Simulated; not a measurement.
# Ag2LiIn, r2SCAN: a self-consistent calculation at fixed positions

Program: an electronic-structure code (development build), plane waves with its own PAW datasets. The cell is a slab in vacuum. It was generated, and needn't be a real material.

## Input

Lengths are in Å, energies in eV and positions fractional. Keys for the starting density, mixing and convergence are left out.

```yaml
crystal:
  lattice:
    - [4.57316, 0.0, 0.0]
    - [2.241792, -3.993945, 0.0]
    - [0.0, 0.0, 19.746881]
  atoms:
    - { symbol: Ag, position: [0.562218, 0.504366, 0.56955228] }
    - { symbol: Ag, position: [0.847513, 0.896321, 0.4757348] }
    - { symbol: Li, position: [0.149909, 0.203485, 0.52694962] }
    - { symbol: In, position: [0.509048, 0.564609, 0.43044773] }
kpoints:
  mp_grid: { grid: [5, 5, 1], shift: [0.0, 0.5, 0.0] }
magnetization:
  spin_polarized: false
scf:
  occupations: { method: fermi_dirac }
  lower_state_search: "off"
hamiltonian:
  pseudopotentials: { kind: paw }
  xc: r2scan
efield:
  axis: 3
  dipole_correction: true
basis:
  ecutwfc: 500
```

## Result

- Free energy: -21023.3396 eV per cell, -5255.8349 eV per atom (its zero depends on the PAW datasets)
- Energy extrapolated to zero smearing: -21023.3190 eV per cell
- Valence electrons: 54
- k-points at the start of the run: 13
- Spin: not polarised

Electrons near each atom are the smooth valence density's integral over a sphere (radii in Å: Ag 1.40, Li 1.40, In 1.40). The spheres may overlap, only waves up to 11 Å⁻¹ are summed, and the values aren't ionic charges.

| Atom | Electrons |
|---|---|
| Ag 1 | 18.00 |
| Ag 2 | 18.07 |
| Li 3 | 2.66 |
| In 4 | 11.41 |

Long-wave Fourier components of the smooth valence density, as its integral over the cell times exp(-iG·r), in electrons:

| h k l | d, Å | Re | Im |
|---|---|---|---|
| 0 0 1 | 19.747 | -50.1 | 0.17 |
| 0 0 2 | 9.873 | 39.5 | -0.04 |
| 0 0 3 | 6.582 | -25.2 | -0.64 |
| 0 0 4 | 4.937 | 10.4 | 2.00 |
| 0 1 0 | 3.994 | -10.9 | 11.1 |
| 1 0 0 | 3.988 | -13.2 | 16.8 |
| 1 1 0 | 3.950 | 20.0 | 3.06 |
| 0 0 5 | 3.949 | 1.70 | -3.96 |
| 0 1 1 | 3.915 | 11.8 | -14.9 |
| 0 1 -1 | 3.915 | 5.75 | -6.19 |
| 1 0 1 | 3.909 | 10.9 | -18.9 |
| 1 0 -1 | 3.909 | 11.1 | -12.9 |
| 1 1 1 | 3.873 | -14.5 | -1.71 |
| 1 1 -1 | 3.873 | -21.1 | -5.94 |

This state isn't known to be the ground state.
